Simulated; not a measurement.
# ZnTiO6Tm2, a composed functional: a self-consistent calculation at fixed positions

Program: an electronic-structure code (development build), plane waves with its own PAW datasets. The cell is a known structure type with other elements put in, at an estimated volume. It was generated, and needn't be a real material.

## Input

Lengths are in Å, energies in eV and positions fractional. Keys for the starting density, mixing and convergence are left out.

```yaml
crystal:
  lattice:
    - [0.0, 3.790603, 3.790603]
    - [3.790603, 0.0, 3.790603]
    - [3.790603, 3.790603, 0.0]
  atoms:
    - { symbol: Zn, position: [0.5, 0.5, 0.5] }
    - { symbol: Ti, position: [0.0, 0.0, 0.0] }
    - { symbol: O, position: [0.725, 0.275, 0.275] }
    - { symbol: O, position: [0.275, 0.725, 0.275] }
    - { symbol: O, position: [0.275, 0.725, 0.725] }
    - { symbol: O, position: [0.725, 0.275, 0.725] }
    - { symbol: O, position: [0.275, 0.275, 0.725] }
    - { symbol: O, position: [0.725, 0.725, 0.275] }
    - { symbol: Tm, position: [0.25, 0.25, 0.25] }
    - { symbol: Tm, position: [0.75, 0.75, 0.75] }
kpoints:
  mp_grid: { grid: [4, 4, 4], shift: [0.0, 0.0, 0.0] }
magnetization:
  spin_polarized: false
scf:
  occupations: { method: methfessel_paxton, width: 0.0119 }
  lower_state_search: "off"
hamiltonian:
  pseudopotentials: { kind: paw }
  xc: { exchange: rpw86, correlation: vwn5 }
basis:
  ecutwfc: 420
```

## Result

- Free energy: -35536.6643 eV per cell, -3553.6664 eV per atom (its zero depends on the PAW datasets)
- Energy extrapolated to zero smearing: -35536.6635 eV per cell
- Valence electrons: 106
- k-points at the start of the run: 8
- Spin: not polarised

Electrons near each atom are the smooth valence density's integral over a sphere (radii in Å: Zn 1.40, Ti 1.40, O 0.95, Tm 1.40). The spheres may overlap, only waves up to 11 Å⁻¹ are summed, and the values aren't ionic charges.

| Atom | Electrons |
|---|---|
| Zn 1 | 15.92 |
| Ti 2 | 11.31 |
| O 3 | 5.85 |
| O 4 | 5.85 |
| O 5 | 5.85 |
| O 6 | 5.85 |
| O 7 | 5.85 |
| O 8 | 5.85 |
| Tm 9 | 20.74 |
| Tm 10 | 20.74 |

Long-wave Fourier components of the smooth valence density, as its integral over the cell times exp(-iG·r), in electrons:

| h k l | d, Å | Re | Im |
|---|---|---|---|
| 0 1 0 | 4.377 | -5.69 | 0.00 |
| 1 0 0 | 4.377 | -5.69 | 0.00 |
| 1 1 1 | 4.377 | -5.69 | 0.00 |
| 0 0 1 | 4.377 | -5.69 | 0.00 |
| 1 1 0 | 3.791 | -6.91 | 0.00 |
| 0 1 1 | 3.791 | -6.91 | 0.00 |
| 1 0 1 | 3.791 | -6.91 | 0.00 |
| 1 -1 0 | 2.680 | 36.2 | 0.00 |
| 0 1 -1 | 2.680 | 36.2 | 0.00 |
| 1 0 -1 | 2.680 | 36.2 | 0.00 |
| 1 2 1 | 2.680 | 36.2 | 0.00 |
| 2 1 1 | 2.680 | 36.2 | 0.00 |
| 1 1 2 | 2.680 | 36.2 | 0.00 |
| 1 2 0 | 2.286 | -0.40 | 0.00 |

This state isn't known to be the ground state.
